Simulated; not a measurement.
# SmIr2Si2, PBE: a self-consistent calculation at fixed positions

Program: an electronic-structure code (development build), plane waves with its own PAW datasets. The cell is a known structure type with other elements put in, at an estimated volume. It was generated, and needn't be a real material.

## Input

Lengths are in Å, energies in eV and positions fractional. Keys for the starting density, mixing and convergence are left out.

```yaml
crystal:
  lattice:
    - [0.0, 4.04045117, 0.0]
    - [4.04045117, 0.0, 0.0]
    - [2.02022559, 2.02022559, -4.94082327]
  atoms:
    - { symbol: Sm, position: [0.0, 0.0, 0.0], spin: 5.0 }
    - { symbol: Ir, position: [0.75, 0.25, 0.5], spin: 1.0 }
    - { symbol: Ir, position: [0.25, 0.75, 0.5], spin: 1.0 }
    - { symbol: Si, position: [0.375, 0.375, 0.25] }
    - { symbol: Si, position: [0.625, 0.625, 0.75] }
kpoints:
  mp_grid: { grid: [5, 5, 4], shift: [0.0, 0.0, 0.5] }
magnetization:
  spin_polarized: true
scf:
  occupations: { method: fermi_dirac, width: 0.0128 }
hamiltonian:
  pseudopotentials: { kind: paw }
  xc: pbe
basis:
  ecutwfc: 420
```

## Result

- Free energy: -33391.5381 eV per cell, -6678.3076 eV per atom (its zero depends on the PAW datasets)
- Energy extrapolated to zero smearing: -33391.5366 eV per cell
- Valence electrons: 58
- k-points at the start of the run: 50 (the crystal's symmetry wasn't imposed)
- Spin: collinear
- Total spin moment of the cell: about 5.6 μB

Electrons near each atom are the smooth valence density's integral over a sphere (radii in Å: Sm 1.40, Ir 1.40, Si 1.40). The spheres may overlap, only waves up to 11 Å⁻¹ are summed, and the values aren't ionic charges. The spin moments are the program's own, from other spheres that don't overlap.

| Atom | Electrons | Spin moment, μB |
|---|---|---|
| Sm 1 | 13.84 | 5.46 |
| Ir 2 | 16.38 | -0.02 |
| Ir 3 | 16.38 | -0.02 |
| Si 4 | 4.19 | 0.00 |
| Si 5 | 4.19 | 0.00 |

Long-wave Fourier components of the smooth valence density, as its integral over the cell times exp(-iG·r), in electrons:

| h k l | d, Å | Re | Im |
|---|---|---|---|
| 0 0 1 | 4.941 | -15.2 | 0.00 |
| 0 1 1 | 3.740 | 8.00 | 0.00 |
| 1 0 1 | 3.740 | 8.00 | 0.00 |
| 0 1 0 | 3.740 | 8.00 | 0.00 |
| 1 0 0 | 3.740 | 8.00 | 0.00 |
| 1 1 1 | 2.857 | -8.82 | 0.00 |
| 1 -1 0 | 2.857 | -8.83 | 0.00 |
| 0 1 2 | 2.553 | 8.19 | 0.00 |
| 1 0 2 | 2.553 | 8.18 | 0.00 |
| 0 1 -1 | 2.553 | 8.19 | 0.00 |
| 1 0 -1 | 2.553 | 8.19 | 0.00 |
| 1 1 2 | 2.473 | 22.9 | 0.00 |
| 1 -1 1 | 2.473 | 22.9 | 0.00 |
| 1 -1 -1 | 2.473 | 22.9 | 0.00 |

This state isn't known to be the ground state. An open f shell has many self-consistent states, and a run often ends in a higher one.
